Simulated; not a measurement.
# ZrGa3, a composed functional: a self-consistent calculation at fixed positions

Program: an electronic-structure code (development build), plane waves with its own PAW datasets. The cell is a known structure type with other elements put in, at an estimated volume. It was generated, and needn't be a real material.

## Input

Lengths are in Å, energies in eV and positions fractional. Keys for the starting density, mixing and convergence are left out.

```yaml
crystal:
  lattice:
    - [0.0, 3.845884, 0.0]
    - [3.845884, 0.0, 0.0]
    - [1.922942, 1.922942, -4.475138]
  atoms:
    - { symbol: Zr, position: [0.0, 0.0, 0.0] }
    - { symbol: Ga, position: [0.5, 0.5, 0.0] }
    - { symbol: Ga, position: [0.75, 0.25, 0.5] }
    - { symbol: Ga, position: [0.25, 0.75, 0.5] }
kpoints:
  mp_grid: { grid: [5, 5, 4], shift: [0.0, 0.0, 0.0] }
magnetization:
  spin_polarized: false
scf:
  occupations: { method: fermi_dirac }
  lower_state_search: "off"
hamiltonian:
  pseudopotentials: { kind: paw }
  xc: { exchange: rpbe, correlation: lda }
basis:
  ecutwfc: 420
```

## Result

- Free energy: -15705.1317 eV per cell, -3926.2829 eV per atom (its zero depends on the PAW datasets)
- Energy extrapolated to zero smearing: -15705.1038 eV per cell
- Valence electrons: 51
- k-points at the start of the run: 33
- Spin: not polarised

Electrons near each atom are the smooth valence density's integral over a sphere (radii in Å: Zr 1.40, Ga 1.40). The spheres may overlap, only waves up to 11 Å⁻¹ are summed, and the values aren't ionic charges.

| Atom | Electrons |
|---|---|
| Zr 1 | 10.25 |
| Ga 2 | 12.26 |
| Ga 3 | 12.19 |
| Ga 4 | 12.19 |

Long-wave Fourier components of the smooth valence density, as its integral over the cell times exp(-iG·r), in electrons:

| h k l | d, Å | Re | Im |
|---|---|---|---|
| 0 0 1 | 4.475 | -2.31 | 0.00 |
| 0 1 0 | 3.534 | -2.79 | 0.00 |
| 0 1 1 | 3.534 | -2.79 | 0.00 |
| 1 0 0 | 3.534 | -2.79 | 0.00 |
| 1 0 1 | 3.534 | -2.79 | 0.00 |
| 1 1 1 | 2.720 | -3.38 | 0.00 |
| 1 -1 0 | 2.720 | -3.39 | 0.00 |
| 0 1 2 | 2.357 | -3.65 | 0.00 |
| 0 1 -1 | 2.357 | -3.65 | 0.00 |
| 1 0 2 | 2.357 | -3.65 | 0.00 |
| 1 0 -1 | 2.357 | -3.65 | 0.00 |
| 1 1 0 | 2.324 | 27.4 | 0.00 |
| 1 1 2 | 2.324 | 27.4 | 0.00 |
| 1 -1 1 | 2.324 | 27.4 | 0.00 |

This state isn't known to be the ground state.
